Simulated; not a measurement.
# Ni2Te4, r2SCAN: a self-consistent calculation at fixed positions

Program: an electronic-structure code (development build), plane waves with its own PAW datasets. The cell is a known structure type with other elements put in, at an estimated volume. It was generated, and needn't be a real material.

## Input

Lengths are in Å, energies in eV and positions fractional. Keys for the starting density, mixing and convergence are left out.

```yaml
crystal:
  lattice:
    - [6.168893, 0.0, 0.0]
    - [0.0, 6.168893, 0.0]
    - [0.0, 0.0, 4.090311]
  atoms:
    - { symbol: Ni, position: [0.0, 0.0, 0.0], spin: 2.0 }
    - { symbol: Ni, position: [0.5, 0.5, 0.5], spin: -2.0 }
    - { symbol: Te, position: [0.302, 0.302, 0.0] }
    - { symbol: Te, position: [0.198, 0.802, 0.5] }
    - { symbol: Te, position: [0.698, 0.698, 0.0] }
    - { symbol: Te, position: [0.802, 0.198, 0.5] }
kpoints:
  mp_grid: { grid: [3, 3, 5], shift: [0.5, 0.5, 0.0] }
magnetization:
  spin_polarized: true
  magnetic_field: -7.13
scf:
  occupations: { method: fermi_dirac }
hamiltonian:
  pseudopotentials: { kind: paw }
  xc: r2scan
basis:
  ecutwfc: 500
```

## Result

- Free energy: -39669.7862 eV per cell, -6611.6310 eV per atom (its zero depends on the PAW datasets)
- Energy extrapolated to zero smearing: -39669.6815 eV per cell
- Valence electrons: 100
- k-points at the start of the run: 12
- Spin: collinear
- Total spin moment of the cell: about 0.0 μB

Electrons near each atom are the smooth valence density's integral over a sphere (radii in Å: Ni 1.38, Te 1.40). The spheres may overlap, only waves up to 11 Å⁻¹ are summed, and the values aren't ionic charges. The spin moments are the program's own, from other spheres that don't overlap.

| Atom | Electrons | Spin moment, μB |
|---|---|---|
| Ni 1 | 17.58 | 0.23 |
| Ni 2 | 17.58 | -0.24 |
| Te 3 | 14.01 | -0.02 |
| Te 4 | 14.01 | 0.02 |
| Te 5 | 14.01 | -0.02 |
| Te 6 | 14.01 | 0.02 |

Long-wave Fourier components of the smooth valence density, as its integral over the cell times exp(-iG·r), in electrons:

| h k l | d, Å | Re | Im |
|---|---|---|---|
| 1 1 0 | 4.362 | 36.0 | 0.00 |
| 1 -1 0 | 4.362 | 36.0 | 0.00 |
| 0 1 1 | 3.409 | 15.5 | 0.00 |
| 0 1 -1 | 3.409 | 15.5 | 0.00 |
| 1 0 1 | 3.409 | 15.5 | 0.00 |
| 1 0 -1 | 3.409 | 15.5 | 0.00 |
| 0 2 0 | 3.084 | -2.71 | 0.00 |
| 2 0 0 | 3.084 | -2.71 | 0.00 |
| 1 1 1 | 2.984 | -33.3 | 0.00 |
| 1 1 -1 | 2.984 | -33.3 | 0.00 |
| 1 -1 1 | 2.984 | 33.3 | 0.00 |
| 1 -1 -1 | 2.984 | 33.3 | 0.00 |
| 1 2 0 | 2.759 | 20.0 | 0.00 |
| 1 -2 0 | 2.759 | -20.0 | 0.00 |

This state isn't known to be the ground state.
